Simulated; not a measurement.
# Cs2SeBr6, PBE: a self-consistent calculation at fixed positions

Program: an electronic-structure code (development build), plane waves with its own PAW datasets. The cell is a known structure type with other elements put in, then strained and with its atoms displaced. It was generated, and needn't be a real material.

## Input

Lengths are in Å, energies in eV and positions fractional. Keys for the starting density, mixing and convergence are left out.

```yaml
crystal:
  lattice:
    - [-0.106758, 5.28484, 5.73806]
    - [5.39635, 0.122131, 5.509171]
    - [5.503988, 5.163589, 0.014493]
  atoms:
    - { symbol: Cs, position: [0.248794, 0.25749, 0.251059] }
    - { symbol: Cs, position: [0.748821, 0.751881, 0.739867] }
    - { symbol: Se, position: [0.997412, 0.018794, 0.992441] }
    - { symbol: Br, position: [0.754412, 0.24156, 0.241721] }
    - { symbol: Br, position: [0.243607, 0.760915, 0.242792] }
    - { symbol: Br, position: [0.241024, 0.758068, 0.765099] }
    - { symbol: Br, position: [0.757484, 0.243073, 0.762225] }
    - { symbol: Br, position: [0.242022, 0.233803, 0.76516] }
    - { symbol: Br, position: [0.763295, 0.757716, 0.243553] }
kpoints:
  mp_grid: { grid: [3, 3, 3], shift: [0.0, 0.5, 0.5] }
magnetization:
  spin_polarized: false
scf:
  occupations: { method: fermi_dirac, width: 0.0188 }
  lower_state_search: "off"
hamiltonian:
  pseudopotentials: { kind: paw }
  xc: pbe
basis:
  ecutwfc: 420
```

## Result

- Free energy: -33518.1563 eV per cell, -3724.2396 eV per atom (its zero depends on the PAW datasets)
- Energy extrapolated to zero smearing: -33518.1563 eV per cell
- Valence electrons: 76
- k-points at the start of the run: 14
- Spin: not polarised

Electrons near each atom are the smooth valence density's integral over a sphere (radii in Å: Cs 1.40, Se 1.40, Br 1.40). The spheres may overlap, only waves up to 11 Å⁻¹ are summed, and the values aren't ionic charges.

| Atom | Electrons |
|---|---|
| Cs 1 | 6.68 |
| Cs 2 | 6.68 |
| Se 3 | 14.72 |
| Br 4 | 6.02 |
| Br 5 | 6.05 |
| Br 6 | 6.01 |
| Br 7 | 6.07 |
| Br 8 | 6.02 |
| Br 9 | 5.99 |

Long-wave Fourier components of the smooth valence density, as its integral over the cell times exp(-iG·r), in electrons:

| h k l | d, Å | Re | Im |
|---|---|---|---|
| 1 0 0 | 6.425 | 16.1 | 0.20 |
| 1 1 1 | 6.272 | 17.3 | -0.77 |
| 0 0 1 | 6.234 | 16.0 | 0.52 |
| 0 1 0 | 6.082 | 15.9 | -1.49 |
| 1 1 0 | 5.609 | 12.2 | -1.25 |
| 0 1 1 | 5.500 | 12.2 | -1.06 |
| 1 0 1 | 5.159 | 12.0 | 0.11 |
| 1 0 -1 | 4.005 | 13.1 | -0.87 |
| 2 1 1 | 3.886 | 12.9 | 0.31 |
| 1 2 1 | 3.854 | 12.7 | -2.69 |
| 1 1 2 | 3.766 | 12.7 | 0.47 |
| 1 -1 0 | 3.760 | 12.5 | 1.41 |
| 0 1 -1 | 3.714 | 12.4 | -2.73 |
| 2 1 0 | 3.430 | 10.6 | -0.98 |

This state isn't known to be the ground state.
